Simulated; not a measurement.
# Ga3Nd, PBE: a self-consistent calculation at fixed positions

Program: an electronic-structure code (development build), plane waves with its own PAW datasets. The cell matches entry 1522433 of the Crystallography Open Database, at 1.011 times its volume per atom.

## Input

Lengths are in Å, energies in eV and positions fractional. Keys for the starting density, mixing and convergence are left out.

```yaml
crystal:
  lattice:
    - [4.692993, 0.0, 0.0]
    - [0.0, 4.692993, 0.0]
    - [0.0, 0.0, 4.692993]
  atoms:
    - { symbol: Ga, position: [0.0, 0.5, 0.5] }
    - { symbol: Ga, position: [0.5, 0.0, 0.5] }
    - { symbol: Ga, position: [0.5, 0.5, 0.0] }
    - { symbol: Nd, position: [0.0, 0.0, 0.0] }
kpoints:
  mp_grid: { grid: [4, 4, 4], shift: [0.5, 0.5, 0.5] }
magnetization:
  spin_polarized: false
scf:
  occupations: { method: fermi_dirac }
  lower_state_search: "off"
hamiltonian:
  pseudopotentials: { kind: paw }
  xc: pbe
basis:
  ecutwfc: 420
```

## Result

- Free energy: -18679.8121 eV per cell, -4669.9530 eV per atom (its zero depends on the PAW datasets)
- Energy extrapolated to zero smearing: -18679.5075 eV per cell
- Valence electrons: 53
- k-points at the start of the run: 4
- Spin: not polarised

Electrons near each atom are the smooth valence density's integral over a sphere (radii in Å: Ga 1.40, Nd 1.40). The spheres may overlap, only waves up to 11 Å⁻¹ are summed, and the values aren't ionic charges.

| Atom | Electrons |
|---|---|
| Ga 1 | 11.67 |
| Ga 2 | 11.67 |
| Ga 3 | 11.67 |
| Nd 4 | 11.41 |

Long-wave Fourier components of the smooth valence density, as its integral over the cell times exp(-iG·r), in electrons:

| h k l | d, Å | Re | Im |
|---|---|---|---|
| 0 0 1 | 4.693 | -1.08 | 0.00 |
| 0 1 0 | 4.693 | -1.08 | 0.00 |
| 1 0 0 | 4.693 | -1.08 | 0.00 |
| 0 1 1 | 3.318 | -2.28 | 0.00 |
| 0 1 -1 | 3.318 | -2.28 | 0.00 |
| 1 0 1 | 3.318 | -2.28 | 0.00 |
| 1 0 -1 | 3.318 | -2.28 | 0.00 |
| 1 1 0 | 3.318 | -2.28 | 0.00 |
| 1 -1 0 | 3.318 | -2.28 | 0.00 |
| 1 1 1 | 2.709 | 31.2 | 0.00 |
| 1 1 -1 | 2.709 | 31.2 | 0.00 |
| 1 -1 1 | 2.709 | 31.2 | 0.00 |
| 1 -1 -1 | 2.709 | 31.2 | 0.00 |
| 0 0 2 | 2.346 | 27.8 | 0.00 |

This state isn't known to be the ground state.
